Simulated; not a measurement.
# Cd2In, HSE06 with spin-orbit coupling: a self-consistent calculation at fixed positions

Program: an electronic-structure code (development build), plane waves with its own PAW datasets. The cell is a known structure type with other elements put in, then strained and with its atoms displaced. It was generated, and needn't be a real material.

## Input

Lengths are in Å, energies in eV and positions fractional. Keys for the starting density, mixing and convergence are left out.

```yaml
crystal:
  lattice:
    - [4.966105, 0.131946, 0.000946]
    - [-2.368784, 4.329593, -0.097827]
    - [0.000647, -0.076793, 3.456391]
  atoms:
    - { symbol: Cd, position: [0.321936, 0.6759, 0.440622] }
    - { symbol: Cd, position: [0.660148, 0.328653, 0.569555] }
    - { symbol: In, position: [0.990844, 0.006456, 0.975694] }
kpoints:
  mp_grid: { grid: [2, 3, 3], shift: [0, 0, 0] }
magnetization:
  noncollinear: true
  spin_orbit: true
scf:
  occupations: { method: fermi_dirac, width: 0.1038 }
hamiltonian:
  pseudopotentials: { kind: paw_fr }
  xc: hse06
basis:
  ecutwfc: 420
```

## Result

The hybrid ran on the mesh above. Its free energy and density were then corrected to a 4×4×5 mesh, by adding the change that a PBE run showed between the two meshes.

- Free energy: -22113.9740 eV per cell, -7371.3247 eV per atom (its zero depends on the PAW datasets)
- Valence electrons: 53
- k-points at the start of the run: 10
- Spin: spinor wavefunctions, with every site's spin moment under 0.01 μB

Electrons near each atom are the smooth valence density's integral over a sphere (radii in Å: Cd 1.40, In 1.40). The spheres may overlap, only waves up to 11 Å⁻¹ are summed, and the values aren't ionic charges.

| Atom | Electrons |
|---|---|
| Cd 1 | 18.68 |
| Cd 2 | 18.69 |
| In 3 | 11.34 |

Long-wave Fourier components of the smooth valence density, as its integral over the cell times exp(-iG·r), in electrons:

| h k l | d, Å | Re | Im |
|---|---|---|---|
| 1 0 0 | 4.419 | -6.11 | -0.33 |
| 0 1 0 | 4.388 | -5.30 | -0.18 |
| 1 -1 0 | 4.225 | -8.12 | -0.31 |
| 0 0 1 | 3.454 | -18.6 | 2.14 |
| 0 1 -1 | 2.774 | 8.78 | -1.31 |
| 1 0 -1 | 2.749 | 26.8 | 1.11 |
| 1 -1 1 | 2.705 | 27.5 | 2.49 |
| 1 0 1 | 2.695 | 9.24 | 1.49 |
| 0 1 1 | 2.657 | 25.7 | -0.13 |
| 1 -1 -1 | 2.644 | 11.0 | 0.08 |
| 1 1 0 | 2.580 | 30.4 | 1.12 |
| 2 -1 0 | 2.481 | 29.0 | 3.88 |
| 1 -2 0 | 2.464 | 28.9 | 2.79 |
| 2 0 0 | 2.210 | -5.40 | -0.59 |

This state isn't known to be the ground state.
